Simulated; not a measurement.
# Pb2Ga3O8, a composed functional: a self-consistent calculation at fixed positions

Program: an electronic-structure code (development build), plane waves with its own PAW datasets. The cell is a crystal's, with a point defect. It was generated, and needn't be a real material.

## Input

Lengths are in Å, energies in eV and positions fractional. Keys for the starting density, mixing and convergence are left out.

```yaml
crystal:
  lattice:
    - [2.805895, -0.002207, 4.489031]
    - [-0.001317, 8.427969, -0.003321]
    - [-2.483505, -0.00138, 4.48836]
  atoms:
    - { symbol: Pb, position: [0.104108, 0.265574, 0.966793] }
    - { symbol: Pb, position: [0.940736, 0.7378, 0.035644] }
    - { symbol: Ga, position: [0.694842, 0.936509, 0.694081] }
    - { symbol: Ga, position: [0.631417, 0.560941, 0.725324] }
    - { symbol: Ga, position: [0.351459, 0.417449, 0.367061] }
    - { symbol: O, position: [0.384091, 0.051916, 0.976298] }
    - { symbol: O, position: [0.358421, 0.445135, 0.981926] }
    - { symbol: O, position: [0.03745, 0.981708, 0.658102] }
    - { symbol: O, position: [0.994838, 0.498214, 0.693443] }
    - { symbol: O, position: [0.639925, 0.843121, 0.367169] }
    - { symbol: O, position: [0.644422, 0.557809, 0.369118] }
    - { symbol: O, position: [0.602324, 0.751605, 0.846537] }
    - { symbol: O, position: [0.409334, 0.245912, 0.478764] }
kpoints:
  mp_grid: { grid: [4, 2, 4], shift: [0.5, 0.5, 0.5] }
magnetization:
  spin_polarized: false
scf:
  occupations: { method: fermi_dirac }
  lower_state_search: "off"
hamiltonian:
  pseudopotentials: { kind: paw }
  xc: { exchange: { slater: 0.67, rpbe: 0.33 }, correlation: pbe }
total_charge: -2
basis:
  ecutwfc: 420
```

## Result

- Free energy: -38833.3281 eV per cell, -2987.1791 eV per atom (its zero depends on the PAW datasets)
- Energy extrapolated to zero smearing: -38833.2259 eV per cell
- Valence electrons: 117
- k-points at the start of the run: 16
- Spin: not polarised

Electrons near each atom are the smooth valence density's integral over a sphere (radii in Å: Pb 1.40, Ga 1.40, O 0.95). The spheres may overlap, only waves up to 11 Å⁻¹ are summed, and the values aren't ionic charges.

| Atom | Electrons |
|---|---|
| Pb 1 | 12.18 |
| Pb 2 | 12.35 |
| Ga 3 | 13.79 |
| Ga 4 | 14.26 |
| Ga 5 | 13.59 |
| O 6 | 5.55 |
| O 7 | 5.85 |
| O 8 | 5.54 |
| O 9 | 5.66 |
| O 10 | 5.69 |
| O 11 | 5.74 |
| O 12 | 5.91 |
| O 13 | 5.75 |

Long-wave Fourier components of the smooth valence density, as its integral over the cell times exp(-iG·r), in electrons:

| h k l | d, Å | Re | Im |
|---|---|---|---|
| 0 1 0 | 8.428 | -14.6 | 6.97 |
| 1 0 0 | 4.628 | -12.0 | 6.60 |
| 1 0 1 | 4.489 | 2.09 | -5.00 |
| 0 0 1 | 4.485 | 3.66 | 19.1 |
| 0 2 0 | 4.214 | 10.8 | 12.2 |
| 1 -1 0 | 4.058 | 40.0 | 7.15 |
| 1 1 0 | 4.056 | -25.5 | 6.30 |
| 1 -1 1 | 3.963 | -10.6 | -1.67 |
| 1 1 1 | 3.961 | 3.73 | -10.7 |
| 0 1 -1 | 3.959 | 10.6 | -5.34 |
| 0 1 1 | 3.959 | -4.87 | 8.68 |
| 1 -2 0 | 3.117 | -17.7 | 5.76 |
| 1 2 0 | 3.115 | -6.21 | 2.10 |
| 1 -2 1 | 3.074 | -20.8 | 0.02 |

This state isn't known to be the ground state.
